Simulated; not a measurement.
# PIHo2, PBE: a self-consistent calculation at fixed positions

Program: an electronic-structure code (development build), plane waves with its own PAW datasets. The cell is a known structure type with other elements put in, then strained and with its atoms displaced. It was generated, and needn't be a real material.

## Input

Lengths are in Å, energies in eV and positions fractional. Keys for the starting density, mixing and convergence are left out.

```yaml
crystal:
  lattice:
    - [2.273402, 3.975477, -0.052892]
    - [-2.107422, 3.879648, 0.02183]
    - [-2.284892, 1.231955, 7.277726]
  atoms:
    - { symbol: P, position: [0.493979, 0.032448, 0.494713] }
    - { symbol: I, position: [0.056398, 0.974695, 0.968026] }
    - { symbol: Ho, position: [0.343165, 0.415593, 0.779284] }
    - { symbol: Ho, position: [0.791501, 0.444656, 0.269925] }
kpoints:
  mp_grid: { grid: [5, 5, 3], shift: [0.5, 0.5, 0.5] }
magnetization:
  spin_polarized: false
scf:
  occupations: { method: fermi_dirac }
  lower_state_search: "off"
hamiltonian:
  pseudopotentials: { kind: paw }
  xc: pbe
basis:
  ecutwfc: 420
```

## Result

- Free energy: -30906.5625 eV per cell, -7726.6406 eV per atom (its zero depends on the PAW datasets)
- Energy extrapolated to zero smearing: -30905.8722 eV per cell
- Valence electrons: 64
- k-points at the start of the run: 38
- Spin: not polarised

Electrons near each atom are the smooth valence density's integral over a sphere (radii in Å: P 1.39, I 1.40, Ho 1.40). The spheres may overlap, only waves up to 11 Å⁻¹ are summed, and the values aren't ionic charges.

| Atom | Electrons |
|---|---|
| P 1 | 4.30 |
| I 2 | 15.24 |
| Ho 3 | 18.99 |
| Ho 4 | 18.86 |

Long-wave Fourier components of the smooth valence density, as its integral over the cell times exp(-iG·r), in electrons:

| h k l | d, Å | Re | Im |
|---|---|---|---|
| 0 0 1 | 7.242 | 11.6 | 2.76 |
| 1 1 0 | 3.867 | 11.3 | -1.79 |
| 1 0 0 | 3.811 | 3.83 | -2.27 |
| 0 1 1 | 3.716 | 10.3 | 5.15 |
| 1 0 -1 | 3.705 | -16.7 | 1.85 |
| 1 1 1 | 3.683 | -15.8 | 3.95 |
| 0 0 2 | 3.621 | -15.6 | 14.1 |
| 0 1 0 | 3.521 | -13.3 | -11.4 |
| 1 1 -1 | 3.192 | 39.7 | 0.29 |
| 0 1 2 | 3.126 | 38.5 | 8.90 |
| 1 0 1 | 3.116 | 35.1 | -16.4 |
| 1 0 -2 | 2.949 | 8.28 | -7.11 |
| 1 1 2 | 2.903 | 4.63 | 3.20 |
| 0 1 -1 | 2.806 | 5.42 | -1.84 |

This state isn't known to be the ground state.
